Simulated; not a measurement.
# Er2Sr2Cu2Se6, PBE: a self-consistent calculation at fixed positions

Program: an electronic-structure code (development build), plane waves with its own PAW datasets. The cell is a known structure type with other elements put in, then strained and with its atoms displaced. It was generated, and needn't be a real material.

## Input

Lengths are in Å, energies in eV and positions fractional. Keys for the starting density, mixing and convergence are left out.

```yaml
crystal:
  lattice:
    - [4.005892, 0.029957, -0.060123]
    - [1.953498, -6.761136, 0.145956]
    - [0.154603, 0.27421, -10.55704]
  atoms:
    - { symbol: Er, position: [0.006688, 0.00259, 0.991148] }
    - { symbol: Er, position: [0.01114, 0.984766, 0.500606] }
    - { symbol: Sr, position: [0.752833, 0.500149, 0.750334] }
    - { symbol: Sr, position: [0.260548, 0.477704, 0.264791] }
    - { symbol: Cu, position: [0.468077, 0.056385, 0.74996] }
    - { symbol: Cu, position: [0.545195, 0.92512, 0.248449] }
    - { symbol: Se, position: [0.376246, 0.272069, 0.918879] }
    - { symbol: Se, position: [0.690073, 0.72695, 0.436865] }
    - { symbol: Se, position: [0.634635, 0.725566, 0.065179] }
    - { symbol: Se, position: [0.366111, 0.27833, 0.544122] }
    - { symbol: Se, position: [0.072928, 0.842309, 0.757246] }
    - { symbol: Se, position: [0.8828, 0.14962, 0.247906] }
kpoints:
  mp_grid: { grid: [5, 3, 2], shift: [0.5, 0.5, 0.5] }
magnetization:
  spin_polarized: false
scf:
  occupations: { method: fermi_dirac }
  lower_state_search: "off"
hamiltonian:
  pseudopotentials: { kind: paw }
  xc: pbe
basis:
  ecutwfc: 420
```

## Result

- Free energy: -77341.9411 eV per cell, -6445.1618 eV per atom (its zero depends on the PAW datasets)
- Energy extrapolated to zero smearing: -77341.3390 eV per cell
- Valence electrons: 198
- k-points at the start of the run: 15
- Spin: not polarised

Electrons near each atom are the smooth valence density's integral over a sphere (radii in Å: Er 1.40, Sr 1.40, Cu 1.40, Se 1.40). The spheres may overlap, only waves up to 11 Å⁻¹ are summed, and the values aren't ionic charges.

| Atom | Electrons |
|---|---|
| Er 1 | 20.04 |
| Er 2 | 20.04 |
| Sr 3 | 8.05 |
| Sr 4 | 8.05 |
| Cu 5 | 18.67 |
| Cu 6 | 18.68 |
| Se 7 | 15.20 |
| Se 8 | 15.20 |
| Se 9 | 15.09 |
| Se 10 | 15.08 |
| Se 11 | 15.25 |
| Se 12 | 15.20 |

Long-wave Fourier components of the smooth valence density, as the integral over the cell of the density times exp(-iG·r), in electrons:

| h k l | d, Å | Re | Im |
|---|---|---|---|
| 0 0 1 | 10.543 | -1.23 | 0.91 |
| 0 1 0 | 6.769 | 63.7 | 2.79 |
| 0 1 -1 | 5.834 | -9.38 | -1.70 |
| 0 1 1 | 5.567 | 13.3 | 0.79 |
| 0 0 2 | 5.271 | -0.91 | 8.20 |
| 0 1 -2 | 4.267 | -6.88 | -0.18 |
| 0 1 2 | 4.059 | -0.18 | 0.89 |
| 1 0 0 | 3.854 | -7.76 | 5.23 |
| 1 1 0 | 3.826 | -9.82 | 6.83 |
| 1 0 1 | 3.671 | 22.2 | 1.56 |
| 1 1 1 | 3.612 | -12.3 | -4.08 |
| 1 1 -1 | 3.581 | 20.2 | -6.65 |
| 1 0 -1 | 3.571 | -27.1 | -1.41 |
| 0 0 3 | 3.514 | -9.35 | 1.14 |

This state isn't known to be the ground state. Spin polarisation was switched off, and a magnetic state may lie much lower.
